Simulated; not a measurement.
# Ge2Cl6Rb2, PBE: a self-consistent calculation at fixed positions

Program: an electronic-structure code (development build), plane waves with its own PAW datasets. The cell is strained, with displaced atoms. It was generated, and needn't be a real material.

## Input

Lengths are in Å, energies in eV and positions fractional. Keys for the starting density, mixing and convergence are left out.

```yaml
crystal:
  lattice:
    - [8.243329, -0.140449, 0.03385]
    - [-0.122041, 6.896664, 0.041028]
    - [-1.660322, 0.061589, 5.49371]
  atoms:
    - { symbol: Ge, position: [0.118707, 0.279182, 0.107657] }
    - { symbol: Ge, position: [0.84399, 0.706935, 0.910786] }
    - { symbol: Cl, position: [0.14133, 0.23091, 0.668534] }
    - { symbol: Cl, position: [0.867197, 0.754338, 0.291261] }
    - { symbol: Cl, position: [0.294338, 0.000864, 0.192686] }
    - { symbol: Cl, position: [0.66244, 0.522326, 0.764757] }
    - { symbol: Cl, position: [0.698657, 0.998951, 0.789996] }
    - { symbol: Cl, position: [0.327025, 0.51918, 0.148982] }
    - { symbol: Rb, position: [0.723119, 0.276051, 0.346716] }
    - { symbol: Rb, position: [0.288758, 0.753005, 0.619908] }
kpoints:
  mp_grid: { grid: [3, 3, 3], shift: [0.0, 0.5, 0.5] }
magnetization:
  spin_polarized: false
scf:
  occupations: { method: fermi_dirac }
  lower_state_search: "off"
hamiltonian:
  pseudopotentials: { kind: paw }
  xc: pbe
basis:
  ecutwfc: 420
```

## Result

- Free energy: -21613.0327 eV per cell, -2161.3033 eV per atom (its zero depends on the PAW datasets)
- Energy extrapolated to zero smearing: -21613.0327 eV per cell
- Valence electrons: 88
- k-points at the start of the run: 14
- Spin: not polarised

Electrons near each atom are the smooth valence density's integral over a sphere (radii in Å: Ge 1.40, Cl 1.28, Rb 1.40). The spheres may overlap, only waves up to 11 Å⁻¹ are summed, and the values aren't ionic charges.

| Atom | Electrons |
|---|---|
| Ge 1 | 12.56 |
| Ge 2 | 13.48 |
| Cl 3 | 6.17 |
| Cl 4 | 6.29 |
| Cl 5 | 6.21 |
| Cl 6 | 6.49 |
| Cl 7 | 6.23 |
| Cl 8 | 6.23 |
| Rb 9 | 7.45 |
| Rb 10 | 7.45 |

Long-wave Fourier components of the smooth valence density, as its integral over the cell times exp(-iG·r), in electrons:

| h k l | d, Å | Re | Im |
|---|---|---|---|
| 1 0 0 | 7.898 | 11.9 | 1.49 |
| 0 1 0 | 6.893 | -5.60 | 1.58 |
| 0 0 1 | 5.500 | 14.0 | -1.19 |
| 1 0 -1 | 5.273 | 20.6 | 4.73 |
| 1 -1 0 | 5.272 | 12.7 | 0.50 |
| 1 1 0 | 5.118 | -13.9 | -5.63 |
| 0 1 1 | 4.325 | -16.9 | 1.48 |
| 0 1 -1 | 4.274 | 8.01 | 1.05 |
| 1 -1 -1 | 4.253 | 14.6 | -0.70 |
| 1 1 -1 | 4.126 | -19.6 | 2.50 |
| 1 0 1 | 4.009 | -2.45 | -2.18 |
| 2 0 0 | 3.949 | -27.3 | -0.47 |
| 2 0 -1 | 3.755 | -4.88 | 4.37 |
| 1 -1 1 | 3.475 | 15.5 | 3.31 |

This state isn't known to be the ground state.
